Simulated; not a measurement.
# TlB2Fe2, r2SCAN: a self-consistent calculation at fixed positions

Program: an electronic-structure code (development build), plane waves with its own PAW datasets. The cell is a known structure type with other elements put in, at an estimated volume. It was generated, and needn't be a real material.

## Input

Lengths are in Å, energies in eV and positions fractional. Keys for the starting density, mixing and convergence are left out.

```yaml
crystal:
  lattice:
    - [3.201242, 0.0, 0.0]
    - [1.600621, -6.048737, 0.0]
    - [0.0, 0.0, -3.148672]
  atoms:
    - { symbol: Tl, position: [0.0, 0.0, 0.0] }
    - { symbol: B, position: [0.22, 0.56, 0.0] }
    - { symbol: B, position: [0.78, 0.44, 0.0] }
    - { symbol: Fe, position: [0.352, 0.296, 0.5] }
    - { symbol: Fe, position: [0.648, 0.704, 0.5] }
kpoints:
  mp_grid: { grid: [6, 3, 6], shift: [0.5, 0.5, 0.5] }
magnetization:
  spin_polarized: false
scf:
  occupations: { method: fermi_dirac }
  lower_state_search: "off"
hamiltonian:
  pseudopotentials: { kind: paw }
  xc: r2scan
basis:
  ecutwfc: 500
```

## Result

- Free energy: -20739.9799 eV per cell, -4147.9960 eV per atom (its zero depends on the PAW datasets)
- Energy extrapolated to zero smearing: -20739.8735 eV per cell
- Valence electrons: 51
- k-points at the start of the run: 27
- Spin: not polarised

Electrons near each atom are the smooth valence density's integral over a sphere (radii in Å: Tl 1.40, B 1.15, Fe 1.40). The spheres may overlap, only waves up to 11 Å⁻¹ are summed, and the values aren't ionic charges.

| Atom | Electrons |
|---|---|
| Tl 1 | 11.43 |
| B 2 | 3.01 |
| B 3 | 3.01 |
| Fe 4 | 15.71 |
| Fe 5 | 15.71 |

Long-wave Fourier components of the smooth valence density, as its integral over the cell times exp(-iG·r), in electrons:

| h k l | d, Å | Re | Im |
|---|---|---|---|
| 0 1 0 | 6.049 | -2.03 | 0.00 |
| 0 0 1 | 3.149 | -13.4 | 0.00 |
| 1 0 0 | 3.095 | -6.27 | 0.00 |
| 1 1 0 | 3.095 | -6.27 | 0.00 |
| 0 2 0 | 3.024 | -10.2 | 0.00 |
| 0 1 1 | 2.793 | 10.4 | 0.00 |
| 0 1 -1 | 2.793 | 10.4 | 0.00 |
| 1 2 0 | 2.507 | 23.7 | 0.00 |
| 1 -1 0 | 2.507 | 23.7 | 0.00 |
| 1 0 1 | 2.207 | 15.8 | 0.00 |
| 1 0 -1 | 2.207 | 15.8 | 0.00 |
| 1 1 1 | 2.207 | 15.8 | 0.00 |
| 1 1 -1 | 2.207 | 15.8 | 0.00 |
| 0 2 1 | 2.181 | 20.7 | 0.00 |

This state isn't known to be the ground state.
